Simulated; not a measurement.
# S7P2Hg2, r2SCAN: a self-consistent calculation at fixed positions

Program: an electronic-structure code (development build), plane waves with its own PAW datasets. The cell matches entry 1537460 of the Crystallography Open Database, at 1.035 times its volume per atom.

## Input

Lengths are in Å, energies in eV and positions fractional. Keys for the starting density, mixing and convergence are left out.

```yaml
crystal:
  lattice:
    - [5.50699537, 2.94748434, 0.0]
    - [5.50699537, -2.94748434, 0.0]
    - [1.96656439, 0.0, -7.98835533]
  atoms:
    - { symbol: S, position: [0.7886, 0.264, 0.7638] }
    - { symbol: S, position: [0.736, 0.2114, 0.2362] }
    - { symbol: S, position: [0.6253, 0.8933, 0.6437] }
    - { symbol: S, position: [0.1067, 0.3747, 0.3563] }
    - { symbol: P, position: [0.9208, 0.9054, 0.7056] }
    - { symbol: P, position: [0.0946, 0.0792, 0.2944] }
    - { symbol: Hg, position: [0.2092, 0.2092, 0.8025] }
    - { symbol: Hg, position: [0.7908, 0.7908, 0.1975] }
    - { symbol: S, position: [0.1217, 0.6249, 0.8926] }
    - { symbol: S, position: [0.3751, 0.8783, 0.1074] }
    - { symbol: S, position: [0.2188, 0.7812, 0.5] }
kpoints:
  mp_grid: { grid: [4, 4, 3], shift: [0.5, 0.5, 0.5] }
magnetization:
  spin_polarized: false
scf:
  occupations: { method: fermi_dirac }
  lower_state_search: "off"
hamiltonian:
  pseudopotentials: { kind: paw }
  xc: r2scan
basis:
  ecutwfc: 500
```

## Result

- Free energy: -35517.5206 eV per cell, -3228.8655 eV per atom (its zero depends on the PAW datasets)
- Energy extrapolated to zero smearing: -35517.5206 eV per cell
- Valence electrons: 92
- k-points at the start of the run: 16
- Spin: not polarised

Electrons near each atom are the smooth valence density's integral over a sphere (radii in Å: S 1.32, P 1.39, Hg 1.40). The spheres may overlap, only waves up to 11 Å⁻¹ are summed, and the values aren't ionic charges.

| Atom | Electrons |
|---|---|
| S 1 | 5.40 |
| S 2 | 5.40 |
| S 3 | 5.40 |
| S 4 | 5.40 |
| P 5 | 5.44 |
| P 6 | 5.44 |
| Hg 7 | 18.53 |
| Hg 8 | 18.53 |
| S 9 | 5.41 |
| S 10 | 5.41 |
| S 11 | 5.47 |

Long-wave Fourier components of the smooth valence density, as its integral over the cell times exp(-iG·r), in electrons:

| h k l | d, Å | Re | Im |
|---|---|---|---|
| 0 0 1 | 7.988 | 6.96 | 0.00 |
| 1 1 0 | 5.347 | -22.3 | 0.00 |
| 0 1 0 | 5.163 | 16.1 | 1.57 |
| 1 0 0 | 5.163 | 16.1 | -1.57 |
| 1 1 1 | 5.035 | -2.15 | 0.00 |
| 0 1 1 | 4.584 | 22.3 | -0.32 |
| 1 0 1 | 4.584 | 22.3 | 0.32 |
| 0 1 -1 | 4.124 | -20.8 | 0.34 |
| 1 0 -1 | 4.124 | -20.8 | -0.34 |
| 1 1 -1 | 4.021 | -14.3 | 0.00 |
| 0 0 2 | 3.994 | -31.9 | 0.00 |
| 1 1 2 | 3.645 | 21.6 | 0.00 |
| 0 1 2 | 3.352 | 12.9 | 0.85 |
| 1 0 2 | 3.352 | 12.9 | -0.85 |

This state isn't known to be the ground state.
